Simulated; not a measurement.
# PbO2Au8, r2SCAN: a self-consistent calculation at fixed positions

Program: an electronic-structure code (development build), plane waves with its own PAW datasets. The cell is a stack of two films. It was generated, and needn't be a real material.

## Input

Lengths are in Å, energies in eV and positions fractional. Keys for the starting density, mixing and convergence are left out.

```yaml
crystal:
  lattice:
    - [3.447209, 0.001271, -0.001591]
    - [1.722504, -2.983092, 0.000367]
    - [-0.009083, -0.007661, 19.681856]
  atoms:
    - { symbol: Pb, position: [0.350969, 0.771704, 0.101299] }
    - { symbol: O, position: [0.00813, 0.430023, 0.136728] }
    - { symbol: O, position: [0.748656, 0.133471, 0.052231] }
    - { symbol: Au, position: [0.877045, 0.715396, 0.280462] }
    - { symbol: Au, position: [0.068985, 0.070269, 0.36824] }
    - { symbol: Au, position: [0.550658, 0.291974, 0.465024] }
    - { symbol: Au, position: [0.883603, 0.60697, 0.557132] }
    - { symbol: Au, position: [0.165723, 0.028998, 0.659102] }
    - { symbol: Au, position: [0.603288, 0.277562, 0.759441] }
    - { symbol: Au, position: [0.848476, 0.6061, 0.842625] }
    - { symbol: Au, position: [0.177421, 0.041057, 0.952897] }
kpoints:
  mp_grid: { grid: [6, 6, 1], shift: [0.5, 0.0, 0.5] }
magnetization:
  spin_polarized: false
scf:
  occupations: { method: gaussian, width: 0.0419 }
  lower_state_search: "off"
hamiltonian:
  pseudopotentials: { kind: paw }
  xc: r2scan
basis:
  ecutwfc: 500
```

## Result

- Free energy: -118358.2622 eV per cell, -10759.8420 eV per atom (its zero depends on the PAW datasets)
- Energy extrapolated to zero smearing: -118358.2619 eV per cell
- Valence electrons: 178
- k-points at the start of the run: 18
- Spin: not polarised

Electrons near each atom are the smooth valence density's integral over a sphere (radii in Å: Pb 1.40, O 0.95, Au 1.40). The spheres may overlap, only waves up to 11 Å⁻¹ are summed, and the values aren't ionic charges.

| Atom | Electrons |
|---|---|
| Pb 1 | 12.33 |
| O 2 | 5.75 |
| O 3 | 5.71 |
| Au 4 | 17.87 |
| Au 5 | 18.07 |
| Au 6 | 17.96 |
| Au 7 | 17.87 |
| Au 8 | 17.82 |
| Au 9 | 18.05 |
| Au 10 | 17.98 |
| Au 11 | 17.68 |

Long-wave Fourier components of the smooth valence density, as its integral over the cell times exp(-iG·r), in electrons:

| h k l | d, Å | Re | Im |
|---|---|---|---|
| 0 0 1 | 19.682 | -12.3 | 11.3 |
| 0 0 2 | 9.841 | 1.64 | 11.2 |
| 0 0 3 | 6.561 | 3.45 | -8.60 |
| 0 0 4 | 4.920 | -4.49 | -15.3 |
| 0 0 5 | 3.936 | -14.3 | 5.20 |
| 0 0 6 | 3.280 | -2.37 | 22.0 |
| 1 0 0 | 2.986 | 25.2 | 9.02 |
| 1 1 0 | 2.984 | 0.54 | -15.1 |
| 0 1 0 | 2.984 | 7.37 | -4.93 |
| 1 0 -1 | 2.953 | 1.41 | -0.23 |
| 1 0 1 | 2.952 | -5.03 | -17.1 |
| 1 1 -1 | 2.950 | -5.59 | -13.4 |
| 0 1 1 | 2.950 | 17.5 | 5.36 |
| 1 1 1 | 2.950 | 6.56 | -11.9 |

This state isn't known to be the ground state.
